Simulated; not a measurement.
# V3Zr2, a composed functional: a self-consistent calculation at fixed positions

Program: an electronic-structure code (development build), plane waves with its own PAW datasets. The cell is a crystal's, with a point defect. It was generated, and needn't be a real material.

## Input

Lengths are in Å, energies in eV and positions fractional. Keys for the starting density, mixing and convergence are left out.

```yaml
crystal:
  lattice:
    - [-0.018132, 3.76628, 3.712774]
    - [3.614716, 0.036244, 3.658398]
    - [3.672457, 3.769646, -0.021498]
  atoms:
    - { symbol: V, position: [0.104221, 0.625442, 0.629733], spin: 2.0 }
    - { symbol: V, position: [0.587803, 0.616257, 0.169416], spin: 2.0 }
    - { symbol: V, position: [0.643827, 0.095586, 0.649245], spin: 2.0 }
    - { symbol: Zr, position: [0.010077, 0.996776, 0.970238], spin: 0.0 }
    - { symbol: Zr, position: [0.235369, 0.249465, 0.260713], spin: 0.0 }
kpoints:
  mp_grid: { grid: [4, 4, 4], shift: [0, 0, 0] }
magnetization:
  spin_polarized: true
scf:
  occupations: { method: fermi_dirac, width: 0.0406 }
hamiltonian:
  pseudopotentials: { kind: paw }
  xc:
    exchange: pbe
    correlation: pbe
    exx: { coeff: 0.162, omega: 0.325 }
basis:
  ecutwfc: 420
```

## Result

- Free energy: -17102.4229 eV per cell, -3420.4846 eV per atom (its zero depends on the PAW datasets)
- Energy extrapolated to zero smearing: -17102.4077 eV per cell
- Valence electrons: 63
- k-points at the start of the run: 36
- Spin: collinear
- Total spin moment of the cell: about 2.3 μB

Electrons near each atom are the smooth valence density's integral over a sphere (radii in Å: V 1.40, Zr 1.40). The spheres may overlap, only waves up to 11 Å⁻¹ are summed, and the values aren't ionic charges. The spin moments are the program's own, from other spheres that don't overlap.

| Atom | Electrons | Spin moment, μB |
|---|---|---|
| V 1 | 12.25 | 1.76 |
| V 2 | 12.17 | 1.93 |
| V 3 | 12.21 | -1.84 |
| Zr 4 | 10.00 | -0.05 |
| Zr 5 | 10.01 | -0.04 |

Long-wave Fourier components of the smooth valence density, as its integral over the cell times exp(-iG·r), in electrons:

| h k l | d, Å | Re | Im |
|---|---|---|---|
| 0 0 1 | 4.304 | -0.62 | 0.12 |
| 1 0 0 | 4.298 | 2.04 | -1.50 |
| 1 1 1 | 4.269 | -13.7 | -12.5 |
| 0 1 0 | 4.214 | 1.81 | 0.32 |
| 1 0 1 | 3.750 | -3.22 | 10.6 |
| 1 1 0 | 3.696 | 0.91 | 8.84 |
| 0 1 1 | 3.652 | 1.35 | 11.2 |
| 2 1 1 | 2.644 | 17.1 | -0.43 |
| 1 1 2 | 2.630 | 16.9 | 2.12 |
| 1 0 -1 | 2.625 | 3.34 | -5.04 |
| 0 1 -1 | 2.620 | 3.27 | -5.14 |
| 1 -1 0 | 2.602 | 2.79 | 2.59 |
| 1 2 1 | 2.571 | 16.5 | 1.37 |
| 2 1 2 | 2.260 | 11.2 | -5.46 |

This state isn't known to be the ground state.
